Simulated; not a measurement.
# As2Dy2O6, PBE: a self-consistent calculation at fixed positions

Program: an electronic-structure code (development build), plane waves with its own PAW datasets. The cell is a known structure type with other elements put in, then strained and with its atoms displaced. It was generated, and needn't be a real material.

## Input

Lengths are in Å, energies in eV and positions fractional. Keys for the starting density, mixing and convergence are left out.

```yaml
crystal:
  lattice:
    - [2.602892, 4.548193, -0.020036]
    - [-2.587642, 4.539389, 0.009304]
    - [-0.033988, -3.035299, 5.224146]
  atoms:
    - { symbol: As, position: [0.338019, 0.351778, 0.017706] }
    - { symbol: As, position: [0.63952, 0.639408, 0.967483] }
    - { symbol: Dy, position: [0.151987, 0.160797, 0.439313] }
    - { symbol: Dy, position: [0.873944, 0.8359, 0.542802] }
    - { symbol: O, position: [0.328614, 0.550109, 0.7717] }
    - { symbol: O, position: [0.918442, 0.286809, 0.763627] }
    - { symbol: O, position: [0.559253, 0.906132, 0.774646] }
    - { symbol: O, position: [0.694119, 0.436152, 0.226745] }
    - { symbol: O, position: [0.081112, 0.679966, 0.211485] }
    - { symbol: O, position: [0.412082, 0.066593, 0.191549] }
kpoints:
  mp_grid: { grid: [4, 4, 4], shift: [0.5, 0.5, 0.5] }
magnetization:
  spin_polarized: false
scf:
  occupations: { method: fermi_dirac }
  lower_state_search: "off"
hamiltonian:
  pseudopotentials: { kind: paw }
  xc: pbe
basis:
  ecutwfc: 420
```

## Result

- Free energy: -34322.0877 eV per cell, -3432.2088 eV per atom (its zero depends on the PAW datasets)
- Energy extrapolated to zero smearing: -34321.3627 eV per cell
- Valence electrons: 106
- k-points at the start of the run: 32
- Spin: not polarised

Electrons near each atom are the smooth valence density's integral over a sphere (radii in Å: As 1.40, Dy 1.40, O 0.95). The spheres may overlap, only waves up to 11 Å⁻¹ are summed, and the values aren't ionic charges.

| Atom | Electrons |
|---|---|
| As 1 | 14.83 |
| As 2 | 15.18 |
| Dy 3 | 18.15 |
| Dy 4 | 18.12 |
| O 5 | 5.89 |
| O 6 | 5.71 |
| O 7 | 5.68 |
| O 8 | 5.77 |
| O 9 | 5.74 |
| O 10 | 5.72 |

Long-wave Fourier components of the smooth valence density, as its integral over the cell times exp(-iG·r), in electrons:

| h k l | d, Å | Re | Im |
|---|---|---|---|
| 0 0 1 | 5.220 | -0.39 | -0.14 |
| 1 1 -1 | 4.367 | 3.90 | -3.63 |
| 0 1 0 | 4.335 | -2.52 | -0.25 |
| 1 0 0 | 4.324 | 1.59 | -3.09 |
| 1 0 -1 | 3.929 | -22.3 | 1.49 |
| 1 1 0 | 3.926 | -16.9 | -1.79 |
| 0 1 -1 | 3.888 | -18.5 | 0.13 |
| 1 1 -2 | 2.969 | -32.4 | 3.89 |
| 0 1 1 | 2.966 | -32.2 | -1.55 |
| 1 0 1 | 2.942 | -36.2 | -2.95 |
| 2 1 -1 | 2.620 | 26.3 | -2.27 |
| 1 2 -1 | 2.612 | 29.9 | -2.24 |
| 0 0 2 | 2.610 | 12.9 | 0.89 |
| 1 -1 0 | 2.595 | 30.3 | -0.78 |

This state isn't known to be the ground state.
